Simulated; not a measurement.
# Y8Zn, a composed functional: a self-consistent calculation at fixed positions

Program: an electronic-structure code (development build), plane waves with its own PAW datasets. The system is an isolated atom, molecule or cluster in a periodic box.

## Input

Lengths are in Å, energies in eV and positions fractional. Keys for the starting density, mixing and convergence are left out.

```yaml
crystal:
  lattice:
    - [11.492746, 0.0, 0.0]
    - [0.0, 11.492746, 0.0]
    - [0.0, 0.0, 11.492746]
  atoms:
    - { symbol: "Y", position: [0.34478336, 0.34478336, 0.34478336] }
    - { symbol: Zn, position: [0.5, 0.5, 0.5] }
    - { symbol: "Y", position: [0.34478336, 0.34478336, 0.65521664] }
    - { symbol: "Y", position: [0.34478336, 0.65521664, 0.34478336] }
    - { symbol: "Y", position: [0.34478336, 0.65521664, 0.65521664] }
    - { symbol: "Y", position: [0.65521664, 0.34478336, 0.34478336] }
    - { symbol: "Y", position: [0.65521664, 0.34478336, 0.65521664] }
    - { symbol: "Y", position: [0.65521664, 0.65521664, 0.34478336] }
    - { symbol: "Y", position: [0.65521664, 0.65521664, 0.65521664] }
kpoints:
  mp_grid: { grid: [1, 1, 1], shift: [0, 0, 0] }
magnetization:
  spin_polarized: false
scf:
  occupations: { method: fermi_dirac }
hamiltonian:
  pseudopotentials: { kind: paw }
  xc:
    exchange: pbe
    correlation: pbe
    exx: { coeff: 0.309, omega: 0.325 }
basis:
  ecutwfc: 420
```

## Result

- Free energy: -34114.9694 eV per cell, -3790.5522 eV per atom (its zero depends on the PAW datasets)
- Valence electrons: 100
- k-points at the start of the run: 1
- Spin: not polarised

Electrons near each atom are the smooth valence density's integral over a sphere (radii in Å: Y 1.40, Zn 1.40). The spheres may overlap, only waves up to 11 Å⁻¹ are summed, and the values aren't ionic charges.

| Atom | Electrons |
|---|---|
| Y 1 | 8.67 |
| Zn 2 | 11.27 |
| Y 3 | 8.67 |
| Y 4 | 8.67 |
| Y 5 | 8.67 |
| Y 6 | 8.67 |
| Y 7 | 8.67 |
| Y 8 | 8.67 |
| Y 9 | 8.67 |

Long-wave Fourier components of the smooth valence density, as its integral over the cell times exp(-iG·r), in electrons:

| h k l | d, Å | Re | Im |
|---|---|---|---|
| 0 0 1 | 11.493 | -58.2 | 0.00 |
| 0 1 0 | 11.493 | -58.2 | 0.00 |
| 1 0 0 | 11.493 | -58.2 | 0.00 |
| 0 1 1 | 8.127 | 35.8 | 0.00 |
| 0 1 -1 | 8.127 | 35.8 | 0.00 |
| 1 0 1 | 8.127 | 35.8 | 0.00 |
| 1 0 -1 | 8.127 | 35.8 | 0.00 |
| 1 1 0 | 8.127 | 35.8 | 0.00 |
| 1 -1 0 | 8.127 | 35.8 | 0.00 |
| 1 1 1 | 6.635 | -23.9 | 0.00 |
| 1 1 -1 | 6.635 | -23.9 | 0.00 |
| 1 -1 1 | 6.635 | -23.9 | 0.00 |
| 1 -1 -1 | 6.635 | -23.9 | 0.00 |
| 0 0 2 | 5.746 | -12.8 | 0.00 |

This state isn't known to be the ground state.
